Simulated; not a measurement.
# Rb2Pa2F12, r2SCAN: a self-consistent calculation at fixed positions

Program: an electronic-structure code (development build), plane waves with its own PAW datasets. The cell is strained, with displaced atoms. It was generated, and needn't be a real material.

## Input

Lengths are in Å, energies in eV and positions fractional. Keys for the starting density, mixing and convergence are left out.

```yaml
crystal:
  lattice:
    - [3.817438, 5.950322, 0.063577]
    - [3.975947, -6.056412, 0.045056]
    - [-0.079107, -0.009027, -5.829681]
  atoms:
    - { symbol: Rb, position: [0.247708, 0.742088, 0.554352] }
    - { symbol: Rb, position: [0.755256, 0.253954, 0.464619] }
    - { symbol: Pa, position: [0.505237, 0.992729, 0.990563] }
    - { symbol: Pa, position: [0.006648, 0.500254, 0.001992] }
    - { symbol: F, position: [0.418583, 0.571521, 0.849097] }
    - { symbol: F, position: [0.081818, 0.934191, 0.855328] }
    - { symbol: F, position: [0.558702, 0.424279, 0.139415] }
    - { symbol: F, position: [0.932329, 0.072205, 0.148446] }
    - { symbol: F, position: [0.697664, 0.931769, 0.759627] }
    - { symbol: F, position: [0.811903, 0.574473, 0.755998] }
    - { symbol: F, position: [0.925236, 0.694261, 0.253074] }
    - { symbol: F, position: [0.576723, 0.823496, 0.249891] }
    - { symbol: F, position: [0.303514, 0.080178, 0.243178] }
    - { symbol: F, position: [0.198185, 0.43449, 0.240631] }
    - { symbol: F, position: [0.08637, 0.325886, 0.772388] }
    - { symbol: F, position: [0.430392, 0.194097, 0.750628] }
kpoints:
  mp_grid: { grid: [3, 3, 3], shift: [0.0, 0.5, 0.5] }
magnetization:
  spin_polarized: false
scf:
  occupations: { method: fermi_dirac }
  lower_state_search: "off"
hamiltonian:
  pseudopotentials: { kind: paw }
  xc: r2scan
basis:
  ecutwfc: 500
```

## Result

- Free energy: -43596.8245 eV per cell, -2724.8015 eV per atom (its zero depends on the PAW datasets)
- Energy extrapolated to zero smearing: -43596.7961 eV per cell
- Valence electrons: 128
- k-points at the start of the run: 14
- Spin: not polarised

Electrons near each atom are the smooth valence density's integral over a sphere (radii in Å: Rb 1.40, Pa 1.40, F 0.96). The spheres may overlap, only waves up to 11 Å⁻¹ are summed, and the values aren't ionic charges.

| Atom | Electrons |
|---|---|
| Rb 1 | 7.52 |
| Rb 2 | 7.51 |
| Pa 3 | 9.58 |
| Pa 4 | 9.67 |
| F 5 | 6.59 |
| F 6 | 6.58 |
| F 7 | 6.56 |
| F 8 | 6.57 |
| F 9 | 6.69 |
| F 10 | 6.66 |
| F 11 | 6.64 |
| F 12 | 6.68 |
| F 13 | 6.62 |
| F 14 | 6.68 |
| F 15 | 6.71 |
| F 16 | 6.65 |

Long-wave Fourier components of the smooth valence density, as the integral over the cell of the density times exp(-iG·r), in electrons:

| h k l | d, Å | Re | Im |
|---|---|---|---|
| 0 1 0 | 6.616 | -0.59 | 0.00 |
| 1 0 0 | 6.455 | 0.18 | -1.82 |
| 1 -1 0 | 6.002 | -10.8 | 1.61 |
| 0 0 1 | 5.828 | 23.5 | 1.30 |
| 0 1 -1 | 4.420 | 0.25 | 0.15 |
| 1 0 -1 | 4.380 | -0.04 | -0.73 |
| 0 1 1 | 4.327 | -0.04 | -1.57 |
| 1 0 1 | 4.273 | 0.37 | -2.27 |
| 1 -1 -1 | 4.189 | 6.44 | 3.56 |
| 1 -1 1 | 4.173 | 6.74 | -0.33 |
| 1 1 0 | 3.895 | -14.1 | 3.02 |
| 1 -2 0 | 3.599 | 1.57 | 0.66 |
| 2 -1 0 | 3.521 | 0.15 | -1.51 |
| 0 2 0 | 3.308 | 14.6 | 0.95 |

This state isn't known to be the ground state.
